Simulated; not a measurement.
# LiPr, PBE0: a self-consistent calculation at fixed positions

Program: an electronic-structure code (development build), plane waves with its own PAW datasets. The cell is a known structure type with other elements put in, at an estimated volume. It was generated, and needn't be a real material.

## Input

Lengths are in Å, energies in eV and positions fractional. Keys for the starting density, mixing and convergence are left out.

```yaml
crystal:
  lattice:
    - [0.0, 2.73229471, 2.73229471]
    - [2.73229471, 0.0, 2.73229471]
    - [2.73229471, 2.73229471, 0.0]
  atoms:
    - { symbol: Li, position: [0.0, 0.0, 0.0] }
    - { symbol: Pr, position: [0.5, 0.5, 0.5], spin: 2.0 }
kpoints:
  mp_grid: { grid: [6, 6, 6], shift: [0, 0, 0] }
magnetization:
  spin_polarized: true
scf:
  occupations: { method: fermi_dirac }
hamiltonian:
  pseudopotentials: { kind: paw }
  xc: pbe0
basis:
  ecutwfc: 420
```

## Result

- Free energy: -7139.1976 eV per cell, -3569.5988 eV per atom (its zero depends on the PAW datasets)
- Energy extrapolated to zero smearing: -7139.1908 eV per cell
- Valence electrons: 16
- k-points at the start of the run: 16
- Spin: collinear
- Total spin moment of the cell: about 4.1 μB

Electrons near each atom are the smooth valence density's integral over a sphere (radii in Å: Li 1.40, Pr 1.40). The spheres may overlap, only waves up to 11 Å⁻¹ are summed, and the values aren't ionic charges. The spin moments are the program's own, from other spheres that don't overlap.

| Atom | Electrons | Spin moment, μB |
|---|---|---|
| Li 1 | 3.16 | 0.36 |
| Pr 2 | 10.52 | 2.46 |

Long-wave Fourier components of the smooth valence density, as its integral over the cell times exp(-iG·r), in electrons:

| h k l | d, Å | Re | Im |
|---|---|---|---|
| 1 1 1 | 3.155 | -4.05 | 0.00 |
| 0 0 1 | 3.155 | -4.06 | 0.00 |
| 0 1 0 | 3.155 | -4.05 | 0.00 |
| 1 0 0 | 3.155 | -4.06 | 0.00 |
| 0 1 1 | 2.732 | 6.45 | 0.00 |
| 1 0 1 | 2.732 | 6.45 | 0.00 |
| 1 1 0 | 2.732 | 6.46 | 0.00 |
| 0 1 -1 | 1.932 | 3.60 | 0.00 |
| 1 0 -1 | 1.932 | 3.70 | 0.00 |
| 1 1 2 | 1.932 | 3.61 | 0.00 |
| 1 2 1 | 1.932 | 3.64 | 0.00 |
| 1 -1 0 | 1.932 | 3.61 | 0.00 |
| 2 1 1 | 1.932 | 3.60 | 0.00 |
| 1 2 2 | 1.648 | 0.26 | 0.00 |

This state isn't known to be the ground state. A hybrid can settle in a wrong state on a partly filled d or f shell, so these values are doubtful.
